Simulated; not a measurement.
# O7SrAl2B2, LDA: a self-consistent calculation at fixed positions

Program: an electronic-structure code (development build), plane waves with its own PAW datasets. The cell is a known structure type with other elements put in, at an estimated volume, with no exact symmetry. It was generated, and needn't be a real material.

## Input

Lengths are in Å, energies in eV and positions fractional. Keys for the starting density, mixing and convergence are left out.

```yaml
crystal:
  lattice:
    - [2.52854042, 4.35149192, -0.00933043]
    - [-2.50529849, 4.33807309, -0.0110771]
    - [-0.00490547, -2.91568839, 8.16904888]
  atoms:
    - { symbol: O, position: [0.515315, 0.497123, 0.495386] }
    - { symbol: O, position: [0.28529, 0.947185, 0.788603] }
    - { symbol: O, position: [0.501845, 0.290204, 0.784952] }
    - { symbol: O, position: [0.943974, 0.520808, 0.80846] }
    - { symbol: O, position: [0.519647, 0.999509, 0.197313] }
    - { symbol: O, position: [0.055031, 0.642238, 0.186598] }
    - { symbol: O, position: [0.657779, 0.517557, 0.214271] }
    - { symbol: Sr, position: [0.016326, 0.006302, 0.007574] }
    - { symbol: Al, position: [0.589773, 0.557389, 0.69961] }
    - { symbol: Al, position: [0.445209, 0.406438, 0.287795] }
    - { symbol: B, position: [0.767727, 0.703614, 0.214163] }
    - { symbol: B, position: [0.269256, 0.238873, 0.790984] }
kpoints:
  mp_grid: { grid: [4, 4, 3], shift: [0.5, 0.0, 0.5] }
magnetization:
  spin_polarized: false
scf:
  occupations: { method: cold, width: 0.0138 }
  lower_state_search: "off"
hamiltonian:
  pseudopotentials: { kind: paw }
  xc: lda
basis:
  ecutwfc: 420
```

## Result

- Free energy: -8671.8703 eV per cell, -722.6559 eV per atom (its zero depends on the PAW datasets)
- Energy extrapolated to zero smearing: -8671.8703 eV per cell
- Valence electrons: 64
- k-points at the start of the run: 24
- Spin: not polarised

Electrons near each atom are the smooth valence density's integral over a sphere (radii in Å: O 0.95, Sr 1.40, Al 1.40, B 1.15). The spheres may overlap, only waves up to 11 Å⁻¹ are summed, and the values aren't ionic charges.

| Atom | Electrons |
|---|---|
| O 1 | 5.83 |
| O 2 | 5.83 |
| O 3 | 5.87 |
| O 4 | 5.81 |
| O 5 | 5.88 |
| O 6 | 5.87 |
| O 7 | 5.99 |
| Sr 8 | 7.98 |
| Al 9 | 4.08 |
| Al 10 | 4.21 |
| B 11 | 5.47 |
| B 12 | 4.73 |

Long-wave Fourier components of the smooth valence density, as its integral over the cell times exp(-iG·r), in electrons:

| h k l | d, Å | Re | Im |
|---|---|---|---|
| 0 0 1 | 8.162 | 12.9 | -0.39 |
| 1 0 0 | 4.297 | -5.70 | 0.12 |
| 1 1 -1 | 4.281 | -6.61 | -0.77 |
| 0 1 0 | 4.277 | -6.19 | 1.43 |
| 1 0 -1 | 4.114 | 3.19 | -2.56 |
| 0 1 -1 | 4.099 | 1.08 | -1.10 |
| 1 1 0 | 4.088 | 1.68 | -1.91 |
| 0 0 2 | 4.081 | -19.0 | -1.39 |
| 1 0 1 | 3.552 | 19.1 | -0.02 |
| 1 1 -2 | 3.551 | 15.1 | -0.42 |
| 0 1 1 | 3.539 | 17.9 | 3.10 |
| 1 0 -2 | 3.262 | 2.61 | -0.71 |
| 0 1 -2 | 3.255 | -0.62 | -0.13 |
| 1 1 1 | 3.243 | -1.46 | 0.88 |

This state isn't known to be the ground state.
